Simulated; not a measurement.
# Pd2Ru2Sb2O2, PBE: a self-consistent calculation at fixed positions

Program: an electronic-structure code (development build), plane waves with its own PAW datasets. The cell is a known structure type with other elements put in, then strained and with its atoms displaced. It was generated, and needn't be a real material.

## Input

Lengths are in Å, energies in eV and positions fractional. Keys for the starting density, mixing and convergence are left out.

```yaml
crystal:
  lattice:
    - [3.901879, 0.022322, -0.067477]
    - [0.022322, 3.919837, -0.038125]
    - [-0.134922, -0.076232, 7.818927]
  atoms:
    - { symbol: Pd, position: [0.270782, 0.261663, 0.135261] }
    - { symbol: Pd, position: [0.746649, 0.755349, 0.8692] }
    - { symbol: Ru, position: [0.75692, 0.248399, 0.501395] }
    - { symbol: Ru, position: [0.255963, 0.744714, 0.503552] }
    - { symbol: Sb, position: [0.270495, 0.246058, 0.665378] }
    - { symbol: Sb, position: [0.750653, 0.754621, 0.337052] }
    - { symbol: O, position: [0.72495, 0.249388, 0.005469] }
    - { symbol: O, position: [0.24244, 0.755109, 0.002788] }
kpoints:
  mp_grid: { grid: [5, 5, 3], shift: [0.5, 0.0, 0.0] }
magnetization:
  spin_polarized: false
scf:
  occupations: { method: fermi_dirac, width: 0.1443 }
  lower_state_search: "off"
hamiltonian:
  pseudopotentials: { kind: paw }
  xc: pbe
basis:
  ecutwfc: 420
```

## Result

- Free energy: -39796.9981 eV per cell, -4974.6248 eV per atom (its zero depends on the PAW datasets)
- Energy extrapolated to zero smearing: -39796.7707 eV per cell
- Valence electrons: 110
- k-points at the start of the run: 38
- Spin: not polarised

Electrons near each atom are the smooth valence density's integral over a sphere (radii in Å: Pd 1.40, Ru 1.40, Sb 1.40, O 0.95). The spheres may overlap, only waves up to 11 Å⁻¹ are summed, and the values aren't ionic charges.

| Atom | Electrons |
|---|---|
| Pd 1 | 17.14 |
| Pd 2 | 17.09 |
| Ru 3 | 16.07 |
| Ru 4 | 16.07 |
| Sb 5 | 13.93 |
| Sb 6 | 13.89 |
| O 7 | 5.48 |
| O 8 | 5.47 |

Long-wave Fourier components of the smooth valence density, as its integral over the cell times exp(-iG·r), in electrons:

| h k l | d, Å | Re | Im |
|---|---|---|---|
| 0 0 1 | 7.814 | -9.61 | -0.04 |
| 0 1 0 | 3.919 | -0.06 | 0.03 |
| 0 0 2 | 3.907 | 20.8 | -1.02 |
| 1 0 0 | 3.900 | -3.87 | 0.15 |
| 1 0 -1 | 3.538 | 0.65 | 0.16 |
| 0 1 -1 | 3.530 | 2.16 | -0.82 |
| 0 1 1 | 3.477 | -2.54 | 1.16 |
| 1 0 1 | 3.443 | -3.15 | 0.08 |
| 1 0 -2 | 2.809 | 36.9 | -1.45 |
| 0 1 -2 | 2.794 | 36.1 | -0.38 |
| 1 1 0 | 2.780 | -11.7 | 3.89 |
| 1 -1 0 | 2.749 | 11.8 | -0.93 |
| 0 1 2 | 2.741 | -35.9 | 1.98 |
| 1 0 2 | 2.714 | -35.2 | 2.84 |

This state isn't known to be the ground state.
